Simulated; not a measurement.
# Ni4O8H8, PBE +U: a self-consistent calculation at fixed positions

Program: an electronic-structure code (development build), plane waves with its own PAW datasets. The cell is a known structure type with other elements put in, at an estimated volume. It was generated, and needn't be a real material.

## Input

Lengths are in Å, energies in eV and positions fractional. Keys for the starting density, mixing and convergence are left out.

```yaml
crystal:
  lattice:
    - [4.16094576, -5.90287209, 0.0]
    - [1.38698192, -5.90287209, -3.57741059]
    - [2.77396384, 0.0, -3.57741059]
  atoms:
    - { symbol: Ni, position: [0.2836, 0.3508, 0.3992] }
    - { symbol: Ni, position: [0.7836, 0.8508, 0.8992] }
    - { symbol: Ni, position: [0.2164, 0.1492, 0.1008] }
    - { symbol: Ni, position: [0.7164, 0.6492, 0.6008] }
    - { symbol: O, position: [0.4799, 0.9397, 0.8103] }
    - { symbol: O, position: [0.9799, 0.4397, 0.3103] }
    - { symbol: O, position: [0.0201, 0.5603, 0.6897] }
    - { symbol: O, position: [0.5201, 0.0603, 0.1897] }
    - { symbol: O, position: [0.084, 0.752, 0.998] }
    - { symbol: O, position: [0.584, 0.252, 0.498] }
    - { symbol: O, position: [0.416, 0.748, 0.502] }
    - { symbol: O, position: [0.916, 0.248, 0.002] }
    - { symbol: H, position: [0.1869, 0.7759, 0.8317] }
    - { symbol: H, position: [0.6869, 0.2759, 0.3317] }
    - { symbol: H, position: [0.4555, 0.5817, 0.5259] }
    - { symbol: H, position: [0.9555, 0.0817, 0.0259] }
    - { symbol: H, position: [0.3131, 0.7241, 0.6683] }
    - { symbol: H, position: [0.8131, 0.2241, 0.1683] }
    - { symbol: H, position: [0.0445, 0.9183, 0.9741] }
    - { symbol: H, position: [0.5445, 0.4183, 0.4741] }
kpoints:
  mp_grid: { grid: [4, 5, 5], shift: [0.5, 0.5, 0.0] }
magnetization:
  spin_polarized: true
scf:
  occupations: { method: fermi_dirac }
hamiltonian:
  pseudopotentials: { kind: paw }
  xc: pbe
  hubbard:
    projectors: all-electron-ortho-atomic
    sites: [{ species: Ni, l: d, u: 4.24, j: 0.47 }]
basis:
  ecutwfc: 420
```

## Result

- Free energy: -27991.5905 eV per cell, -1399.5795 eV per atom (its zero depends on the PAW datasets)
- Energy extrapolated to zero smearing: -27991.5700 eV per cell
- Valence electrons: 128
- k-points at the start of the run: 50 (the crystal's symmetry wasn't imposed)
- Spin: collinear
- Total spin moment of the cell: about 0.0 μB

Electrons near each atom are the smooth valence density's integral over a sphere (radii in Å: Ni 1.38, O 0.95, H 0.66). The spheres may overlap, only waves up to 11 Å⁻¹ are summed, and the values aren't ionic charges. The spin moments are the program's own, from other spheres that don't overlap.

| Atom | Electrons | Spin moment, μB |
|---|---|---|
| Ni 1 | 19.71 | -1.40 |
| Ni 2 | 19.71 | 1.40 |
| Ni 3 | 19.71 | -1.40 |
| Ni 4 | 19.71 | 1.40 |
| O 5 | 5.92 | 0.00 |
| O 6 | 5.92 | 0.00 |
| O 7 | 5.92 | 0.00 |
| O 8 | 5.92 | 0.00 |
| O 9 | 6.28 | 0.00 |
| O 10 | 6.28 | 0.00 |
| O 11 | 6.28 | 0.00 |
| O 12 | 6.28 | 0.00 |
| H 13 | 1.42 | 0.00 |
| H 14 | 1.42 | 0.00 |
| H 15 | 1.42 | 0.00 |
| H 16 | 1.42 | 0.00 |
| H 17 | 1.42 | 0.00 |
| H 18 | 1.42 | 0.00 |
| H 19 | 1.42 | 0.00 |
| H 20 | 1.42 | 0.00 |

Long-wave Fourier components of the smooth valence density, as its integral over the cell times exp(-iG·r), in electrons:

| h k l | d, Å | Re | Im |
|---|---|---|---|
| 1 1 0 | 5.903 | -46.1 | 0.00 |
| 1 0 -1 | 3.059 | 47.8 | 0.00 |
| 1 2 1 | 3.059 | -47.8 | 0.00 |
| 2 2 0 | 2.951 | -1.43 | 0.00 |
| 1 0 1 | 2.700 | -7.13 | 0.00 |
| 2 1 1 | 2.700 | -7.13 | 0.00 |
| 2 1 -1 | 2.277 | -20.0 | 0.00 |
| 2 3 1 | 2.277 | 20.0 | 0.00 |
| 0 1 -1 | 2.267 | 57.8 | 0.00 |
| 3 2 1 | 2.267 | 57.8 | 0.00 |
| 1 1 2 | 2.155 | -20.8 | 0.00 |
| 1 -1 0 | 2.155 | 20.9 | 0.00 |
| 2 0 0 | 2.155 | -20.9 | 0.00 |
| 2 2 2 | 2.155 | 20.8 | 0.00 |

This state isn't known to be the ground state.
